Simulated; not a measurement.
# Au5In2, r2SCAN: a self-consistent calculation at fixed positions

Program: an electronic-structure code (development build), plane waves with its own PAW datasets. The cell is a crystal's, with a point defect. It was generated, and needn't be a real material.

## Input

Lengths are in Å, energies in eV and positions fractional. Keys for the starting density, mixing and convergence are left out.

```yaml
crystal:
  lattice:
    - [5.842268, 0.01043, -0.004268]
    - [0.008442, 4.653835, -0.043794]
    - [-0.003762, -0.047688, 5.292928]
  atoms:
    - { symbol: Au, position: [0.974518, 0.477294, 0.672641] }
    - { symbol: In, position: [0.019255, 0.930797, 0.35918] }
    - { symbol: In, position: [0.530572, 0.510034, 0.692411] }
    - { symbol: Au, position: [0.248181, 0.981417, 0.816753] }
    - { symbol: Au, position: [0.759215, 0.029525, 0.850852] }
    - { symbol: Au, position: [0.743119, 0.474346, 0.182689] }
    - { symbol: Au, position: [0.243819, 0.542746, 0.13681] }
kpoints:
  mp_grid: { grid: [3, 4, 4], shift: [0.0, 0.5, 0.5] }
magnetization:
  spin_polarized: false
scf:
  occupations: { method: fermi_dirac, width: 0.0862 }
  lower_state_search: "off"
hamiltonian:
  pseudopotentials: { kind: paw }
  xc: r2scan
basis:
  ecutwfc: 500
```

## Result

- Free energy: -77041.0593 eV per cell, -11005.8656 eV per atom (its zero depends on the PAW datasets)
- Energy extrapolated to zero smearing: -77041.0375 eV per cell
- Valence electrons: 121
- k-points at the start of the run: 24
- Spin: not polarised

Electrons near each atom are the smooth valence density's integral over a sphere (radii in Å: Au 1.40, In 1.40). The spheres may overlap, only waves up to 11 Å⁻¹ are summed, and the values aren't ionic charges.

| Atom | Electrons |
|---|---|
| Au 1 | 18.00 |
| In 2 | 11.53 |
| In 3 | 11.51 |
| Au 4 | 17.91 |
| Au 5 | 17.95 |
| Au 6 | 17.87 |
| Au 7 | 17.92 |

Long-wave Fourier components of the smooth valence density, as its integral over the cell times exp(-iG·r), in electrons:

| h k l | d, Å | Re | Im |
|---|---|---|---|
| 1 0 0 | 5.842 | 17.5 | 3.38 |
| 0 0 1 | 5.292 | 15.2 | 16.7 |
| 0 1 0 | 4.653 | -15.7 | 3.26 |
| 1 0 -1 | 3.925 | -7.68 | 0.29 |
| 1 0 1 | 3.920 | -9.22 | -3.88 |
| 1 1 0 | 3.646 | 14.6 | -3.94 |
| 1 -1 0 | 3.634 | -6.45 | -6.56 |
| 0 1 -1 | 3.527 | -1.65 | -19.6 |
| 0 1 1 | 3.463 | 8.77 | 17.5 |
| 1 1 -1 | 3.024 | -3.18 | 14.9 |
| 1 -1 1 | 3.014 | -8.36 | 0.98 |
| 1 1 1 | 2.981 | 9.43 | -3.52 |
| 1 -1 -1 | 2.977 | -2.63 | 14.2 |
| 2 0 0 | 2.921 | -20.8 | -1.75 |

This state isn't known to be the ground state.
